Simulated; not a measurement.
# TeClS3Co3, r2SCAN: a self-consistent calculation at fixed positions

Program: an electronic-structure code (development build), plane waves with its own PAW datasets. The cell is a known structure type with other elements put in, then strained and with its atoms displaced. It was generated, and needn't be a real material.

## Input

Lengths are in Å, energies in eV and positions fractional. Keys for the starting density, mixing and convergence are left out.

```yaml
crystal:
  lattice:
    - [3.512629, 2.027387, 3.375088]
    - [-3.488629, 2.033217, 3.346037]
    - [0.017048, -4.094237, 3.381177]
  atoms:
    - { symbol: Te, position: [0.24451, 0.212576, 0.245553] }
    - { symbol: Cl, position: [0.577568, 0.542792, 0.578997] }
    - { symbol: S, position: [0.941834, 0.465034, 0.969722] }
    - { symbol: S, position: [0.989646, 0.95951, 0.473564] }
    - { symbol: S, position: [0.432259, 0.960462, 0.964507] }
    - { symbol: Co, position: [0.770728, 0.160983, 0.79009], spin: 3.0 }
    - { symbol: Co, position: [0.773124, 0.757486, 0.216612], spin: -3.0 }
    - { symbol: Co, position: [0.161967, 0.748785, 0.769592], spin: 3.0 }
kpoints:
  mp_grid: { grid: [4, 4, 4], shift: [0.5, 0.0, 0.0] }
magnetization:
  spin_polarized: true
scf:
  occupations: { method: gaussian, width: 0.0906 }
hamiltonian:
  pseudopotentials: { kind: paw }
  xc: r2scan
basis:
  ecutwfc: 500
```

## Result

- Free energy: -26190.3751 eV per cell, -3273.7969 eV per atom (its zero depends on the PAW datasets)
- Energy extrapolated to zero smearing: -26190.3733 eV per cell
- Valence electrons: 92
- k-points at the start of the run: 32
- Spin: collinear
- Total spin moment of the cell: about 2.0 μB

Electrons near each atom are the smooth valence density's integral over a sphere (radii in Å: Te 1.40, Cl 1.28, S 1.32, Co 1.39). The spheres may overlap, only waves up to 11 Å⁻¹ are summed, and the values aren't ionic charges. The spin moments are the program's own, from other spheres that don't overlap.

| Atom | Electrons | Spin moment, μB |
|---|---|---|
| Te 1 | 14.48 | 0.00 |
| Cl 2 | 6.34 | 0.03 |
| S 3 | 5.70 | 0.03 |
| S 4 | 5.96 | 0.02 |
| S 5 | 5.73 | 0.02 |
| Co 6 | 16.77 | 1.72 |
| Co 7 | 16.69 | -1.56 |
| Co 8 | 17.02 | 1.62 |

Long-wave Fourier components of the smooth valence density, as its integral over the cell times exp(-iG·r), in electrons:

| h k l | d, Å | Re | Im |
|---|---|---|---|
| 0 0 1 | 5.253 | 8.68 | 5.78 |
| 1 0 0 | 5.214 | 12.3 | 6.92 |
| 0 1 0 | 5.187 | 10.6 | 7.66 |
| 1 0 1 | 3.906 | 1.80 | 6.36 |
| 1 1 0 | 3.884 | 1.06 | 6.71 |
| 0 1 1 | 3.876 | 2.42 | 0.82 |
| 0 1 -1 | 3.530 | 2.20 | -1.84 |
| 1 0 -1 | 3.525 | 1.76 | -1.79 |
| 1 -1 0 | 3.501 | 2.69 | -4.50 |
| 1 1 1 | 3.367 | -19.4 | 45.8 |
| 1 1 -1 | 2.925 | 2.64 | -41.1 |
| 1 -1 1 | 2.921 | -14.8 | -39.4 |
| 1 -1 -1 | 2.905 | -7.14 | 41.7 |
| 0 0 2 | 2.626 | -33.4 | 3.12 |

This state isn't known to be the ground state.
